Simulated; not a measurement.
# Ti4Zr6In6, PBE: a self-consistent calculation at fixed positions

Program: an electronic-structure code (development build), plane waves with its own PAW datasets. The cell is a known structure type with other elements put in, then strained and with its atoms displaced. It was generated, and needn't be a real material.

## Input

Lengths are in Å, energies in eV and positions fractional. Keys for the starting density, mixing and convergence are left out.

```yaml
crystal:
  lattice:
    - [8.660916, -0.066959, 0.012263]
    - [-4.388446, 7.219113, -0.086906]
    - [0.008529, -0.06487, 5.926588]
  atoms:
    - { symbol: Ti, position: [0.339334, 0.667963, 0.001773] }
    - { symbol: Ti, position: [0.682959, 0.334182, 0.477628] }
    - { symbol: Ti, position: [0.659306, 0.315845, 0.010948] }
    - { symbol: Ti, position: [0.337894, 0.671808, 0.499546] }
    - { symbol: Zr, position: [0.236122, 0.008104, 0.245192] }
    - { symbol: Zr, position: [0.244022, 0.245999, 0.745522] }
    - { symbol: Zr, position: [0.010964, 0.222252, 0.244655] }
    - { symbol: Zr, position: [0.769743, 0.01041, 0.746] }
    - { symbol: Zr, position: [0.73844, 0.732673, 0.250112] }
    - { symbol: Zr, position: [0.007671, 0.766567, 0.715665] }
    - { symbol: In, position: [0.59045, 0.993851, 0.249356] }
    - { symbol: In, position: [0.58974, 0.597818, 0.735593] }
    - { symbol: In, position: [0.995469, 0.609311, 0.271874] }
    - { symbol: In, position: [0.390164, 0.006761, 0.713695] }
    - { symbol: In, position: [0.377275, 0.381693, 0.256843] }
    - { symbol: In, position: [0.998009, 0.378186, 0.73667] }
kpoints:
  mp_grid: { grid: [3, 3, 3], shift: [0.0, 0.5, 0.0] }
magnetization:
  spin_polarized: false
scf:
  occupations: { method: fermi_dirac }
  lower_state_search: "off"
hamiltonian:
  pseudopotentials: { kind: paw }
  xc: pbe
basis:
  ecutwfc: 420
```

## Result

- Free energy: -68690.1345 eV per cell, -4293.1334 eV per atom (its zero depends on the PAW datasets)
- Energy extrapolated to zero smearing: -68689.8478 eV per cell
- Valence electrons: 198
- k-points at the start of the run: 14
- Spin: not polarised

Electrons near each atom are the smooth valence density's integral over a sphere (radii in Å: Ti 1.40, Zr 1.40, In 1.40). The spheres may overlap, only waves up to 11 Å⁻¹ are summed, and the values aren't ionic charges.

| Atom | Electrons |
|---|---|
| Ti 1 | 10.61 |
| Ti 2 | 10.70 |
| Ti 3 | 10.62 |
| Ti 4 | 10.67 |
| Zr 5 | 9.90 |
| Zr 6 | 9.89 |
| Zr 7 | 9.86 |
| Zr 8 | 9.86 |
| Zr 9 | 9.83 |
| Zr 10 | 9.83 |
| In 11 | 11.70 |
| In 12 | 11.67 |
| In 13 | 11.70 |
| In 14 | 11.70 |
| In 15 | 11.79 |
| In 16 | 11.71 |

Long-wave Fourier components of the smooth valence density, as its integral over the cell times exp(-iG·r), in electrons:

| h k l | d, Å | Re | Im |
|---|---|---|---|
| 1 -1 0 | 7.469 | -9.20 | 0.71 |
| 1 0 0 | 7.366 | -12.9 | -3.27 |
| 0 1 0 | 7.184 | -9.70 | -3.38 |
| 0 0 1 | 5.926 | -8.35 | -2.80 |
| 1 -1 1 | 4.673 | -1.46 | 3.49 |
| 1 0 -1 | 4.638 | -3.32 | -1.27 |
| 0 1 -1 | 4.622 | 0.82 | -3.95 |
| 1 -1 -1 | 4.611 | 5.90 | 3.33 |
| 1 0 1 | 4.596 | -1.32 | 2.30 |
| 0 1 1 | 4.522 | 1.44 | -2.01 |
| 2 -1 0 | 4.330 | -1.46 | -5.23 |
| 1 -2 0 | 4.219 | -6.25 | -0.73 |
| 1 1 0 | 4.163 | -2.28 | -3.84 |
| 2 -2 0 | 3.735 | -4.60 | 4.40 |

This state isn't known to be the ground state.
